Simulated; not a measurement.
# Sn4O4, a composed functional: a self-consistent calculation at fixed positions

Program: an electronic-structure code (development build), plane waves with its own PAW datasets. The cell matches entry 1101035 of the Crystallography Open Database, at 1.025 times its volume per atom.

## Input

Lengths are in Å, energies in eV and positions fractional. Keys for the starting density, mixing and convergence are left out.

```yaml
crystal:
  lattice:
    - [2.52084905, 2.88385131, 0.0]
    - [2.52084905, -2.88385131, 0.0]
    - [0.0, 0.0, -11.21273656]
  atoms:
    - { symbol: Sn, position: [0.0, 0.0, 0.0] }
    - { symbol: Sn, position: [0.0, 0.0, 0.5] }
    - { symbol: Sn, position: [0.441, 0.559, 0.746] }
    - { symbol: Sn, position: [0.559, 0.441, 0.246] }
    - { symbol: O, position: [0.43, 0.93, 0.62] }
    - { symbol: O, position: [0.57, 0.07, 0.12] }
    - { symbol: O, position: [0.07, 0.57, 0.62] }
    - { symbol: O, position: [0.93, 0.43, 0.12] }
kpoints:
  mp_grid: { grid: [5, 5, 2], shift: [0.0, 0.0, 0.0] }
magnetization:
  spin_polarized: false
scf:
  occupations: { method: gaussian, width: 0.0824 }
  lower_state_search: "off"
hamiltonian:
  pseudopotentials: { kind: paw }
  xc: { exchange: r2scan, correlation: pbe }
basis:
  ecutwfc: 500
```

## Result

- Free energy: -26419.6134 eV per cell, -3302.4517 eV per atom (its zero depends on the PAW datasets)
- Energy extrapolated to zero smearing: -26419.6077 eV per cell
- Valence electrons: 80
- k-points at the start of the run: 18
- Spin: not polarised

Electrons near each atom are the smooth valence density's integral over a sphere (radii in Å: Sn 1.40, O 0.95). The spheres may overlap, only waves up to 11 Å⁻¹ are summed, and the values aren't ionic charges.

| Atom | Electrons |
|---|---|
| Sn 1 | 12.04 |
| Sn 2 | 12.04 |
| Sn 3 | 12.29 |
| Sn 4 | 12.29 |
| O 5 | 5.72 |
| O 6 | 5.72 |
| O 7 | 5.72 |
| O 8 | 5.72 |

Long-wave Fourier components of the smooth valence density, as its integral over the cell times exp(-iG·r), in electrons:

| h k l | d, Å | Re | Im |
|---|---|---|---|
| 0 0 2 | 5.606 | 1.41 | -23.3 |
| 1 0 0 | 3.796 | 1.25 | 0.00 |
| 0 1 0 | 3.796 | 1.25 | 0.00 |
| 1 0 1 | 3.595 | 12.3 | 6.15 |
| 1 0 -1 | 3.595 | -12.3 | 6.15 |
| 0 1 1 | 3.595 | -12.3 | -6.15 |
| 0 1 -1 | 3.595 | 12.3 | -6.15 |
| 1 0 2 | 3.143 | 32.5 | 0.79 |
| 1 0 -2 | 3.143 | 32.5 | -0.79 |
| 0 1 2 | 3.143 | 32.5 | 0.79 |
| 0 1 -2 | 3.143 | 32.5 | -0.79 |
| 1 -1 0 | 2.884 | 9.74 | 0.00 |
| 0 0 4 | 2.803 | 12.9 | -0.68 |
| 1 -1 1 | 2.793 | -10.2 | -0.33 |

This state isn't known to be the ground state.
